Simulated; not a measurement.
# Sm4In2, r2SCAN: a self-consistent calculation at fixed positions

Program: an electronic-structure code (development build), plane waves with its own PAW datasets. The cell matches entry 1539141 of the Crystallography Open Database, at 0.976 times its volume per atom.

## Input

Lengths are in Å, energies in eV and positions fractional. Keys for the starting density, mixing and convergence are left out.

```yaml
crystal:
  lattice:
    - [2.704557, 4.684428, 0.0]
    - [-2.704557, 4.684428, 0.0]
    - [0.0, 0.0, 6.749988]
  atoms:
    - { symbol: Sm, position: [0.3333, 0.3334, 0.75] }
    - { symbol: Sm, position: [0.6666, 0.6667, 0.25] }
    - { symbol: In, position: [0.3333, 0.3334, 0.25] }
    - { symbol: In, position: [0.6666, 0.6667, 0.75] }
    - { symbol: Sm, position: [0.0, 0.0, 0.0] }
    - { symbol: Sm, position: [0.0, 0.0, 0.5] }
kpoints:
  mp_grid: { grid: [4, 4, 3], shift: [0.0, 0.0, 0.0] }
magnetization:
  spin_polarized: false
scf:
  occupations: { method: gaussian, width: 0.0699 }
  lower_state_search: standard
hamiltonian:
  pseudopotentials: { kind: paw }
  xc: r2scan
basis:
  ecutwfc: 500
```

## Result

- Free energy: -44238.6199 eV per cell, -7373.1033 eV per atom (its zero depends on the PAW datasets)
- Energy extrapolated to zero smearing: -44238.5965 eV per cell
- Valence electrons: 90
- k-points at the start of the run: 26 (the crystal's symmetry wasn't imposed)
- Spin: not polarised

Electrons near each atom are the smooth valence density's integral over a sphere (radii in Å: Sm 1.40, In 1.40). The spheres may overlap, only waves up to 11 Å⁻¹ are summed, and the values aren't ionic charges.

| Atom | Electrons |
|---|---|
| Sm 1 | 13.76 |
| Sm 2 | 13.76 |
| In 3 | 11.62 |
| In 4 | 11.62 |
| Sm 5 | 13.73 |
| Sm 6 | 13.73 |

Long-wave Fourier components of the smooth valence density, as its integral over the cell times exp(-iG·r), in electrons:

| h k l | d, Å | Re | Im |
|---|---|---|---|
| 0 1 0 | 4.684 | 1.69 | 0.01 |
| 1 0 0 | 4.684 | 1.69 | -0.01 |
| 1 1 0 | 4.684 | 1.71 | 0.00 |
| 0 1 1 | 3.849 | 2.41 | -0.01 |
| 0 1 -1 | 3.849 | -2.41 | -0.01 |
| 1 0 1 | 3.849 | 2.41 | -0.01 |
| 1 0 -1 | 3.849 | -2.41 | -0.01 |
| 1 1 1 | 3.849 | -2.41 | 0.01 |
| 1 1 -1 | 3.849 | 2.41 | 0.01 |
| 0 0 2 | 3.375 | -16.8 | 0.01 |
| 0 1 2 | 2.738 | 30.5 | -0.02 |
| 0 1 -2 | 2.738 | 30.5 | 0.01 |
| 1 0 2 | 2.738 | 30.5 | -0.01 |
| 1 0 -2 | 2.738 | 30.5 | 0.02 |

This state isn't known to be the ground state.
